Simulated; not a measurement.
# I2Li2O4H8, r2SCAN: a self-consistent calculation at fixed positions

Program: an electronic-structure code (development build), plane waves with its own PAW datasets. The cell is strained, with displaced atoms. It was generated, and needn't be a real material.

## Input

Lengths are in Å, energies in eV and positions fractional. Keys for the starting density, mixing and convergence are left out.

```yaml
crystal:
  lattice:
    - [5.56151, 0.006106, -0.013615]
    - [2.730887, 6.513305, -0.028845]
    - [1.134253, 3.172542, 6.250501]
  atoms:
    - { symbol: I, position: [0.238705, 0.134645, 0.217505] }
    - { symbol: I, position: [0.735248, 0.872199, 0.770418] }
    - { symbol: Li, position: [0.297318, 0.400567, 0.479288] }
    - { symbol: Li, position: [0.710734, 0.607592, 0.519636] }
    - { symbol: O, position: [0.985464, 0.701232, 0.312018] }
    - { symbol: O, position: [0.024061, 0.291083, 0.701569] }
    - { symbol: O, position: [0.608911, 0.478234, 0.316375] }
    - { symbol: O, position: [0.394636, 0.522241, 0.679796] }
    - { symbol: H, position: [0.993238, 0.719268, 0.166075] }
    - { symbol: H, position: [0.01929, 0.294163, 0.835734] }
    - { symbol: H, position: [0.064568, 0.812615, 0.292543] }
    - { symbol: H, position: [0.918981, 0.195086, 0.716547] }
    - { symbol: H, position: [0.551466, 0.643588, 0.174632] }
    - { symbol: H, position: [0.422931, 0.362327, 0.83484] }
    - { symbol: H, position: [0.724036, 0.378048, 0.269307] }
    - { symbol: H, position: [0.259459, 0.651584, 0.727266] }
kpoints:
  mp_grid: { grid: [4, 3, 3], shift: [0.0, 0.0, 0.0] }
magnetization:
  spin_polarized: false
scf:
  occupations: { method: tetrahedron }
  lower_state_search: "off"
hamiltonian:
  pseudopotentials: { kind: paw }
  xc: r2scan
basis:
  ecutwfc: 500
```

## Result

- Free energy: -17875.2127 eV per cell, -1117.2008 eV per atom (its zero depends on the PAW datasets)
- Valence electrons: 72
- k-points at the start of the run: 19
- Spin: not polarised

Electrons near each atom are the smooth valence density's integral over a sphere (radii in Å: I 1.40, Li 1.40, O 0.95, H 0.66). The spheres may overlap, only waves up to 11 Å⁻¹ are summed, and the values aren't ionic charges.

| Atom | Electrons |
|---|---|
| I 1 | 15.12 |
| I 2 | 15.11 |
| Li 3 | 2.94 |
| Li 4 | 2.89 |
| O 5 | 6.01 |
| O 6 | 6.00 |
| O 7 | 5.99 |
| O 8 | 5.80 |
| H 9 | 1.01 |
| H 10 | 1.07 |
| H 11 | 0.99 |
| H 12 | 0.92 |
| H 13 | 0.77 |
| H 14 | 0.72 |
| H 15 | 1.21 |
| H 16 | 0.77 |

Long-wave Fourier components of the smooth valence density, as its integral over the cell times exp(-iG·r), in electrons:

| h k l | d, Å | Re | Im |
|---|---|---|---|
| 0 0 1 | 6.264 | -7.65 | 0.28 |
| 0 1 0 | 5.816 | -0.06 | -0.30 |
| 0 1 1 | 5.737 | 1.98 | -0.62 |
| 1 0 0 | 5.124 | 2.04 | -0.32 |
| 1 1 0 | 4.794 | -14.8 | -1.20 |
| 1 1 1 | 4.653 | -17.3 | -2.81 |
| 1 0 -1 | 4.025 | 17.6 | 0.87 |
| 1 0 1 | 3.910 | -15.7 | -2.70 |
| 0 1 -1 | 3.542 | 17.8 | -1.95 |
| 0 1 2 | 3.488 | -16.9 | -0.80 |
| 1 2 1 | 3.408 | -0.32 | 0.32 |
| 1 -1 -1 | 3.320 | 30.0 | 1.22 |
| 1 -1 0 | 3.301 | 24.0 | 1.61 |
| 1 1 -1 | 3.300 | 6.22 | 0.04 |

This state isn't known to be the ground state.
